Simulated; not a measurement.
# Ti2As2Te2, a composed functional: a self-consistent calculation at fixed positions

Program: an electronic-structure code (development build), plane waves with its own PAW datasets. The cell is strained, with displaced atoms. It was generated, and needn't be a real material.

## Input

Lengths are in Å, energies in eV and positions fractional. Keys for the starting density, mixing and convergence are left out.

```yaml
crystal:
  lattice:
    - [0.074578, 5.250149, 0.141188]
    - [3.615588, 0.050765, 0.007061]
    - [1.832442, 2.478393, -5.693433]
  atoms:
    - { symbol: Ti, position: [0.12247, 0.629349, 0.752737] }
    - { symbol: Ti, position: [0.865922, 0.398042, 0.241557] }
    - { symbol: As, position: [0.243123, 0.005107, 0.017709] }
    - { symbol: As, position: [0.743656, 0.982993, 0.994051] }
    - { symbol: Te, position: [0.299354, 0.283474, 0.413089] }
    - { symbol: Te, position: [0.713034, 0.689803, 0.591139] }
kpoints:
  mp_grid: { grid: [4, 5, 3], shift: [0.5, 0.0, 0.5] }
magnetization:
  spin_polarized: false
scf:
  occupations: { method: fermi_dirac }
  lower_state_search: "off"
hamiltonian:
  pseudopotentials: { kind: paw }
  xc: { exchange: rpbe, correlation: lda }
basis:
  ecutwfc: 420
```

## Result

- Free energy: -28948.8900 eV per cell, -4824.8150 eV per atom (its zero depends on the PAW datasets)
- Energy extrapolated to zero smearing: -28948.8699 eV per cell
- Valence electrons: 86
- k-points at the start of the run: 30
- Spin: not polarised

Electrons near each atom are the smooth valence density's integral over a sphere (radii in Å: Ti 1.40, As 1.40, Te 1.40). The spheres may overlap, only waves up to 11 Å⁻¹ are summed, and the values aren't ionic charges.

| Atom | Electrons |
|---|---|
| Ti 1 | 11.19 |
| Ti 2 | 11.22 |
| As 3 | 14.28 |
| As 4 | 14.32 |
| Te 5 | 14.40 |
| Te 6 | 14.39 |

Long-wave Fourier components of the smooth valence density, as its integral over the cell times exp(-iG·r), in electrons:

| h k l | d, Å | Re | Im |
|---|---|---|---|
| 0 0 1 | 5.761 | 4.14 | -0.66 |
| 1 0 0 | 4.877 | 6.71 | 0.76 |
| 1 0 1 | 4.673 | 5.35 | 1.13 |
| 0 1 0 | 3.452 | 3.61 | 1.37 |
| 0 1 1 | 3.446 | 4.97 | 0.40 |
| 1 0 -1 | 3.185 | 5.52 | -0.44 |
| 1 0 2 | 3.018 | 1.87 | -1.53 |
| 1 1 1 | 3.015 | 1.31 | 0.96 |
| 1 -1 0 | 2.937 | 5.53 | -4.06 |
| 0 0 2 | 2.880 | 13.2 | -2.16 |
| 1 1 0 | 2.711 | -16.3 | -0.72 |
| 1 -1 -1 | 2.648 | -11.1 | 1.75 |
| 0 1 -1 | 2.636 | 39.1 | 1.70 |
| 1 1 2 | 2.634 | -18.5 | -0.26 |

This state isn't known to be the ground state.
